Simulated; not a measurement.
# PrO, r2SCAN50: a self-consistent calculation at fixed positions

Program: an electronic-structure code (development build), plane waves with its own PAW datasets. The cell is a known structure type with other elements put in, at an estimated volume. It was generated, and needn't be a real material.

## Input

Lengths are in Å, energies in eV and positions fractional. Keys for the starting density, mixing and convergence are left out.

```yaml
crystal:
  lattice:
    - [0.0, 2.608249, 2.608249]
    - [2.608249, 0.0, 2.608249]
    - [2.608249, 2.608249, 0.0]
  atoms:
    - { symbol: Pr, position: [0.0, 0.0, 0.0], spin: 2.0 }
    - { symbol: O, position: [0.5, 0.5, 0.5] }
kpoints:
  mp_grid: { grid: [6, 6, 6], shift: [0, 0, 0] }
magnetization:
  spin_polarized: true
scf:
  occupations: { method: fermi_dirac }
hamiltonian:
  pseudopotentials: { kind: paw }
  xc: r2scan50
basis:
  ecutwfc: 500
```

## Result

- Free energy: -7517.4212 eV per cell, -3758.7106 eV per atom (its zero depends on the PAW datasets)
- Energy extrapolated to zero smearing: -7517.4198 eV per cell
- Valence electrons: 19
- k-points at the start of the run: 16
- Spin: collinear
- Total spin moment of the cell: about 2.0 μB

Electrons near each atom are the smooth valence density's integral over a sphere (radii in Å: Pr 1.40, O 0.95). The spheres may overlap, only waves up to 11 Å⁻¹ are summed, and the values aren't ionic charges. The spin moments are the program's own, from other spheres that don't overlap.

| Atom | Electrons | Spin moment, μB |
|---|---|---|
| Pr 1 | 10.35 | 1.97 |
| O 2 | 5.67 | -0.02 |

Long-wave Fourier components of the smooth valence density, as its integral over the cell times exp(-iG·r), in electrons:

| h k l | d, Å | Re | Im |
|---|---|---|---|
| 0 0 1 | 3.012 | 1.02 | 0.00 |
| 0 1 0 | 3.012 | 1.02 | 0.00 |
| 1 0 0 | 3.012 | 1.02 | 0.00 |
| 1 1 1 | 3.012 | 1.02 | 0.00 |
| 0 1 1 | 2.608 | 8.57 | 0.00 |
| 1 0 1 | 2.608 | 8.54 | 0.00 |
| 1 1 0 | 2.608 | 8.57 | 0.00 |
| 0 1 -1 | 1.844 | 4.42 | 0.00 |
| 1 0 -1 | 1.844 | 4.51 | 0.00 |
| 1 1 2 | 1.844 | 4.42 | 0.00 |
| 1 2 1 | 1.844 | 4.51 | 0.00 |
| 1 -1 0 | 1.844 | 4.42 | 0.00 |
| 2 1 1 | 1.844 | 4.42 | 0.00 |
| 0 1 2 | 1.573 | -1.11 | 0.00 |

This state isn't known to be the ground state. A hybrid can settle in a wrong state on a partly filled d or f shell, so these values are doubtful.
